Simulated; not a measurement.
# Hg6S4Cl4, PBE: a self-consistent calculation at fixed positions

Program: an electronic-structure code (development build), plane waves with its own PAW datasets. The cell is a slab in vacuum. It was generated, and needn't be a real material.

## Input

Lengths are in Å, energies in eV and positions fractional. Keys for the starting density, mixing and convergence are left out.

```yaml
crystal:
  lattice:
    - [7.741108, 0.0, 0.0]
    - [-2.617821, -7.380468, 0.0]
    - [0.0, 0.0, 22.27757256]
  atoms:
    - { symbol: Hg, position: [0.866534, 0.098967, 0.56130789] }
    - { symbol: Hg, position: [0.711097, 0.277761, 0.38553586] }
    - { symbol: Hg, position: [0.080013, 0.490327, 0.4787773] }
    - { symbol: Hg, position: [0.737592, 0.628586, 0.61845035] }
    - { symbol: Hg, position: [0.307472, 0.175924, 0.49395304] }
    - { symbol: Hg, position: [0.787581, 0.706453, 0.46068666] }
    - { symbol: S, position: [0.193572, 0.334557, 0.55249203] }
    - { symbol: S, position: [0.430324, 0.034649, 0.40489878] }
    - { symbol: S, position: [0.643571, 0.820923, 0.54390879] }
    - { symbol: S, position: [0.93505, 0.56746, 0.38154965] }
    - { symbol: Cl, position: [0.920114, 0.064532, 0.40887391] }
    - { symbol: Cl, position: [0.42835, 0.529661, 0.40512428] }
    - { symbol: Cl, position: [0.1627, 0.82299, 0.55180999] }
    - { symbol: Cl, position: [0.695722, 0.351959, 0.54557353] }
kpoints:
  mp_grid: { grid: [3, 3, 1], shift: [0.5, 0.5, 0.0] }
magnetization:
  spin_polarized: false
scf:
  occupations: { method: fermi_dirac }
  lower_state_search: "off"
hamiltonian:
  pseudopotentials: { kind: paw }
  xc: pbe
efield:
  axis: 3
  dipole_correction: true
basis:
  ecutwfc: 420
```

## Result

- Free energy: -90808.6537 eV per cell, -6486.3324 eV per atom (its zero depends on the PAW datasets)
- Energy extrapolated to zero smearing: -90808.5407 eV per cell
- Valence electrons: 172
- k-points at the start of the run: 5
- Spin: not polarised

Electrons near each atom are the smooth valence density's integral over a sphere (radii in Å: Hg 1.40, S 1.32, Cl 1.28). The spheres may overlap, only waves up to 11 Å⁻¹ are summed, and the values aren't ionic charges.

| Atom | Electrons |
|---|---|
| Hg 1 | 18.56 |
| Hg 2 | 18.62 |
| Hg 3 | 18.50 |
| Hg 4 | 18.46 |
| Hg 5 | 18.65 |
| Hg 6 | 18.48 |
| S 7 | 5.49 |
| S 8 | 5.09 |
| S 9 | 5.29 |
| S 10 | 5.23 |
| Cl 11 | 6.14 |
| Cl 12 | 6.10 |
| Cl 13 | 6.13 |
| Cl 14 | 6.17 |

Long-wave Fourier components of the smooth valence density, as its integral over the cell times exp(-iG·r), in electrons:

| h k l | d, Å | Re | Im |
|---|---|---|---|
| 0 0 1 | 22.278 | -152 | -7.80 |
| 0 0 2 | 11.139 | 100 | 11.3 |
| 0 0 3 | 7.426 | -41.8 | -9.04 |
| 0 1 0 | 7.380 | -17.2 | -14.6 |
| 1 0 0 | 7.296 | 19.7 | 40.8 |
| 0 1 1 | 7.006 | 0.00 | 16.1 |
| 0 1 -1 | 7.006 | 26.4 | 10.8 |
| 1 0 1 | 6.933 | -21.9 | -26.6 |
| 1 0 -1 | 6.933 | -17.0 | -33.4 |
| 1 -1 0 | 6.359 | 12.1 | -13.1 |
| 0 1 2 | 6.152 | 12.8 | -17.3 |
| 0 1 -2 | 6.152 | -20.6 | -3.63 |
| 1 -1 1 | 6.115 | -16.0 | 26.7 |
| 1 -1 -1 | 6.115 | -8.10 | -8.19 |

This state isn't known to be the ground state.
